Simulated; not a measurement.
# P4Cu2Y2, PBE: a self-consistent calculation at fixed positions

Program: an electronic-structure code (development build), plane waves with its own PAW datasets. The cell matches entry 1531280 of the Crystallography Open Database, at 0.984 times its volume per atom.

## Input

Lengths are in Å, energies in eV and positions fractional. Keys for the starting density, mixing and convergence are left out.

```yaml
crystal:
  lattice:
    - [2.629936, 2.658327, 0.0]
    - [2.629936, -2.658327, 0.0]
    - [0.0, 0.0, -9.638542]
  atoms:
    - { symbol: P, position: [0.25, 0.25, 0.0] }
    - { symbol: P, position: [0.75, 0.75, 0.0] }
    - { symbol: Cu, position: [0.25, 0.25, 0.5] }
    - { symbol: Cu, position: [0.75, 0.75, 0.5] }
    - { symbol: "Y", position: [0.25, 0.75, 0.76584] }
    - { symbol: "Y", position: [0.75, 0.25, 0.23416] }
    - { symbol: P, position: [0.25, 0.75, 0.3414] }
    - { symbol: P, position: [0.75, 0.25, 0.6586] }
kpoints:
  mp_grid: { grid: [5, 5, 2], shift: [0.0, 0.0, 0.0] }
magnetization:
  spin_polarized: false
scf:
  occupations: { method: fermi_dirac }
  lower_state_search: "off"
hamiltonian:
  pseudopotentials: { kind: paw }
  xc: pbe
basis:
  ecutwfc: 420
```

## Result

- Free energy: -23977.5513 eV per cell, -2997.1939 eV per atom (its zero depends on the PAW datasets)
- Energy extrapolated to zero smearing: -23977.5041 eV per cell
- Valence electrons: 80
- k-points at the start of the run: 18
- Spin: not polarised

Electrons near each atom are the smooth valence density's integral over a sphere (radii in Å: P 1.39, Cu 1.40, Y 1.40). The spheres may overlap, only waves up to 11 Å⁻¹ are summed, and the values aren't ionic charges.

| Atom | Electrons |
|---|---|
| P 1 | 4.49 |
| P 2 | 4.49 |
| Cu 3 | 18.91 |
| Cu 4 | 18.91 |
| Y 5 | 9.02 |
| Y 6 | 9.02 |
| P 7 | 4.76 |
| P 8 | 4.76 |

Long-wave Fourier components of the smooth valence density, as its integral over the cell times exp(-iG·r), in electrons:

| h k l | d, Å | Re | Im |
|---|---|---|---|
| 0 0 1 | 9.639 | -30.7 | 0.00 |
| 0 0 2 | 4.819 | 22.3 | 0.00 |
| 0 1 1 | 3.486 | -8.19 | 0.00 |
| 0 1 -1 | 3.486 | 8.19 | 0.00 |
| 1 0 1 | 3.486 | 8.19 | 0.00 |
| 1 0 -1 | 3.486 | -8.19 | 0.00 |
| 0 0 3 | 3.213 | -25.3 | 0.00 |
| 0 1 2 | 2.954 | -5.20 | 0.00 |
| 0 1 -2 | 2.954 | 5.20 | 0.00 |
| 1 0 2 | 2.954 | 5.20 | 0.00 |
| 1 0 -2 | 2.954 | -5.20 | 0.00 |
| 1 -1 0 | 2.658 | 18.4 | 0.00 |
| 1 1 0 | 2.630 | -18.4 | 0.00 |
| 1 -1 1 | 2.563 | -24.1 | 0.00 |

This state isn't known to be the ground state.
